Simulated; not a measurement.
# Mn2H2, a composed functional: a self-consistent calculation at fixed positions

Program: an electronic-structure code (development build), plane waves with its own PAW datasets. The cell is a known structure type with other elements put in, at an estimated volume. It was generated, and needn't be a real material.

## Input

Lengths are in Å, energies in eV and positions fractional. Keys for the starting density, mixing and convergence are left out.

```yaml
crystal:
  lattice:
    - [3.300103, 0.0, 0.0]
    - [-1.650051, 2.857973, 0.0]
    - [0.0, 0.0, 4.696891]
  atoms:
    - { symbol: Mn, position: [0.0, 0.0, 0.0] }
    - { symbol: Mn, position: [0.0, 0.0, 0.5] }
    - { symbol: H, position: [0.33333, 0.66667, 0.25] }
    - { symbol: H, position: [0.66666, 0.33333, 0.75] }
kpoints:
  mp_grid: { grid: [6, 6, 4], shift: [0.0, 0.0, 0.5] }
magnetization:
  spin_polarized: false
scf:
  occupations: { method: fermi_dirac, width: 0.0226 }
  lower_state_search: "off"
hamiltonian:
  pseudopotentials: { kind: paw }
  xc: { exchange: { rpw86: 0.15, b88: 0.85 }, correlation: lda }
basis:
  ecutwfc: 420
```

## Result

- Free energy: -7898.3875 eV per cell, -1974.5969 eV per atom (its zero depends on the PAW datasets)
- Energy extrapolated to zero smearing: -7898.3804 eV per cell
- Valence electrons: 32
- k-points at the start of the run: 14
- Spin: not polarised

Electrons near each atom are the smooth valence density's integral over a sphere (radii in Å: Mn 1.40, H 0.66). The spheres may overlap, only waves up to 11 Å⁻¹ are summed, and the values aren't ionic charges.

| Atom | Electrons |
|---|---|
| Mn 1 | 14.26 |
| Mn 2 | 14.26 |
| H 3 | 0.60 |
| H 4 | 0.60 |

Long-wave Fourier components of the smooth valence density, as its integral over the cell times exp(-iG·r), in electrons:

| h k l | d, Å | Re | Im |
|---|---|---|---|
| 0 1 0 | 2.858 | 19.6 | 0.00 |
| 1 -1 0 | 2.858 | 19.6 | 0.00 |
| 1 0 0 | 2.858 | 19.6 | 0.00 |
| 0 1 1 | 2.442 | 0.96 | 0.00 |
| 0 1 -1 | 2.442 | -0.96 | 0.00 |
| 1 -1 1 | 2.442 | 0.96 | 0.00 |
| 1 -1 -1 | 2.442 | -0.96 | 0.00 |
| 1 0 1 | 2.442 | -0.96 | 0.00 |
| 1 0 -1 | 2.442 | 0.96 | 0.00 |
| 0 0 2 | 2.348 | 16.3 | 0.00 |
| 1 -1 2 | 1.814 | 13.9 | 0.00 |
| 1 -1 -2 | 1.814 | 13.9 | 0.00 |
| 0 1 2 | 1.814 | 13.9 | 0.00 |
| 0 1 -2 | 1.814 | 13.9 | 0.00 |

This state isn't known to be the ground state.
